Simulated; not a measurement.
# Pt2Si2Th, r2SCAN: a self-consistent calculation at fixed positions

Program: an electronic-structure code (development build), plane waves with its own PAW datasets. The cell is a known structure type with other elements put in, then strained and with its atoms displaced. It was generated, and needn't be a real material.

## Input

Lengths are in Å, energies in eV and positions fractional. Keys for the starting density, mixing and convergence are left out.

```yaml
crystal:
  lattice:
    - [-0.000398, 4.298561, -0.000412]
    - [4.29891, -0.000398, 0.000996]
    - [2.148105, 2.149557, -4.962602]
  atoms:
    - { symbol: Pt, position: [0.783007, 0.243105, 0.475405] }
    - { symbol: Pt, position: [0.297237, 0.743017, 0.495404] }
    - { symbol: Si, position: [0.377573, 0.336504, 0.259556] }
    - { symbol: Si, position: [0.602447, 0.619475, 0.717128] }
    - { symbol: Th, position: [0.017959, 0.998958, 0.998173] }
kpoints:
  mp_grid: { grid: [5, 5, 4], shift: [0.0, 0.0, 0.0] }
magnetization:
  spin_polarized: false
scf:
  occupations: { method: gaussian, width: 0.0992 }
  lower_state_search: "off"
hamiltonian:
  pseudopotentials: { kind: paw }
  xc: r2scan
basis:
  ecutwfc: 500
```

## Result

- Free energy: -39600.6194 eV per cell, -7920.1239 eV per atom (its zero depends on the PAW datasets)
- Energy extrapolated to zero smearing: -39600.6138 eV per cell
- Valence electrons: 56
- k-points at the start of the run: 51
- Spin: not polarised

Electrons near each atom are the smooth valence density's integral over a sphere (radii in Å: Pt 1.40, Si 1.40, Th 1.40). The spheres may overlap, only waves up to 11 Å⁻¹ are summed, and the values aren't ionic charges.

| Atom | Electrons |
|---|---|
| Pt 1 | 17.34 |
| Pt 2 | 17.46 |
| Si 3 | 3.84 |
| Si 4 | 4.08 |
| Th 5 | 8.45 |

Long-wave Fourier components of the smooth valence density, as its integral over the cell times exp(-iG·r), in electrons:

| h k l | d, Å | Re | Im |
|---|---|---|---|
| 0 0 1 | 4.963 | -22.5 | -2.68 |
| 0 1 0 | 3.946 | 3.49 | -0.33 |
| 1 0 1 | 3.945 | 6.67 | -1.37 |
| 1 0 0 | 3.944 | 1.78 | -0.56 |
| 0 1 1 | 3.944 | 1.65 | -0.70 |
| 1 -1 0 | 3.040 | -15.2 | 5.89 |
| 1 1 1 | 3.039 | -15.9 | 2.90 |
| 0 1 -1 | 2.623 | 5.05 | -0.01 |
| 1 0 2 | 2.622 | 0.62 | 0.22 |
| 1 0 -1 | 2.622 | 3.30 | -0.21 |
| 0 1 2 | 2.621 | 6.06 | 0.92 |
| 1 -1 1 | 2.593 | 20.4 | -4.11 |
| 1 1 0 | 2.592 | 20.8 | -4.21 |
| 1 -1 -1 | 2.592 | 19.9 | -7.45 |

This state isn't known to be the ground state.
